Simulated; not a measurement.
# In2Sb4S8Br2, PBE: a self-consistent calculation at fixed positions

Program: an electronic-structure code (development build), plane waves with its own PAW datasets. The cell is a known structure type with other elements put in, then strained and with its atoms displaced. It was generated, and needn't be a real material.

## Input

Lengths are in Å, energies in eV and positions fractional. Keys for the starting density, mixing and convergence are left out.

```yaml
crystal:
  lattice:
    - [-0.014807, 3.803767, -0.020939]
    - [9.820808, -1.940311, -0.021339]
    - [-4.468237, 1.974562, -10.113874]
  atoms:
    - { symbol: In, position: [0.313201, 0.129616, 0.447577] }
    - { symbol: In, position: [0.603384, 0.860246, 0.558129] }
    - { symbol: Sb, position: [0.094359, 0.317981, 0.228805] }
    - { symbol: Sb, position: [0.919554, 0.68743, 0.78673] }
    - { symbol: Sb, position: [0.308072, 0.670974, 0.093971] }
    - { symbol: Sb, position: [0.628562, 0.298793, 0.914759] }
    - { symbol: S, position: [0.2046, 0.065996, 0.643534] }
    - { symbol: S, position: [0.8069, 0.911241, 0.353391] }
    - { symbol: S, position: [0.690727, 0.509863, 0.130712] }
    - { symbol: S, position: [0.236783, 0.488559, 0.874975] }
    - { symbol: S, position: [0.485615, 0.161671, 0.232469] }
    - { symbol: S, position: [0.514844, 0.86605, 0.792811] }
    - { symbol: S, position: [0.086558, 0.1603, 0.966954] }
    - { symbol: S, position: [0.902977, 0.804258, 0.999726] }
    - { symbol: Br, position: [0.909324, 0.322852, 0.521076] }
    - { symbol: Br, position: [0.082619, 0.641834, 0.453238] }
kpoints:
  mp_grid: { grid: [5, 2, 2], shift: [0.0, 0.5, 0.0] }
magnetization:
  spin_polarized: false
scf:
  occupations: { method: fermi_dirac }
  lower_state_search: "off"
hamiltonian:
  pseudopotentials: { kind: paw }
  xc: pbe
basis:
  ecutwfc: 420
```

## Result

- Free energy: -49920.3221 eV per cell, -3120.0201 eV per atom (its zero depends on the PAW datasets)
- Energy extrapolated to zero smearing: -49920.3206 eV per cell
- Valence electrons: 148
- k-points at the start of the run: 10
- Spin: not polarised

Electrons near each atom are the smooth valence density's integral over a sphere (radii in Å: In 1.40, Sb 1.40, S 1.32, Br 1.40). The spheres may overlap, only waves up to 11 Å⁻¹ are summed, and the values aren't ionic charges.

| Atom | Electrons |
|---|---|
| In 1 | 11.54 |
| In 2 | 11.44 |
| Sb 3 | 13.01 |
| Sb 4 | 13.22 |
| Sb 5 | 13.04 |
| Sb 6 | 13.07 |
| S 7 | 5.33 |
| S 8 | 5.29 |
| S 9 | 5.41 |
| S 10 | 5.38 |
| S 11 | 5.44 |
| S 12 | 5.31 |
| S 13 | 5.34 |
| S 14 | 5.53 |
| Br 15 | 6.19 |
| Br 16 | 6.12 |

Long-wave Fourier components of the smooth valence density, as its integral over the cell times exp(-iG·r), in electrons:

| h k l | d, Å | Re | Im |
|---|---|---|---|
| 0 0 1 | 10.117 | 7.41 | -0.67 |
| 0 1 0 | 8.990 | -2.58 | -0.41 |
| 0 1 -1 | 8.662 | -8.64 | -3.16 |
| 0 1 1 | 5.684 | -40.7 | 5.04 |
| 0 1 -2 | 5.438 | -6.18 | -2.36 |
| 0 0 2 | 5.059 | 10.9 | 5.74 |
| 0 2 -1 | 4.901 | -9.71 | -2.12 |
| 0 2 0 | 4.495 | -31.4 | -3.43 |
| 0 2 -2 | 4.331 | 0.21 | 1.18 |
| 0 1 2 | 3.805 | 20.1 | 0.89 |
| 1 -1 1 | 3.724 | 12.9 | -4.29 |
| 1 0 0 | 3.706 | 3.23 | -5.64 |
| 0 1 -3 | 3.680 | -20.6 | -4.68 |
| 1 0 1 | 3.612 | -15.2 | -0.15 |

This state isn't known to be the ground state.
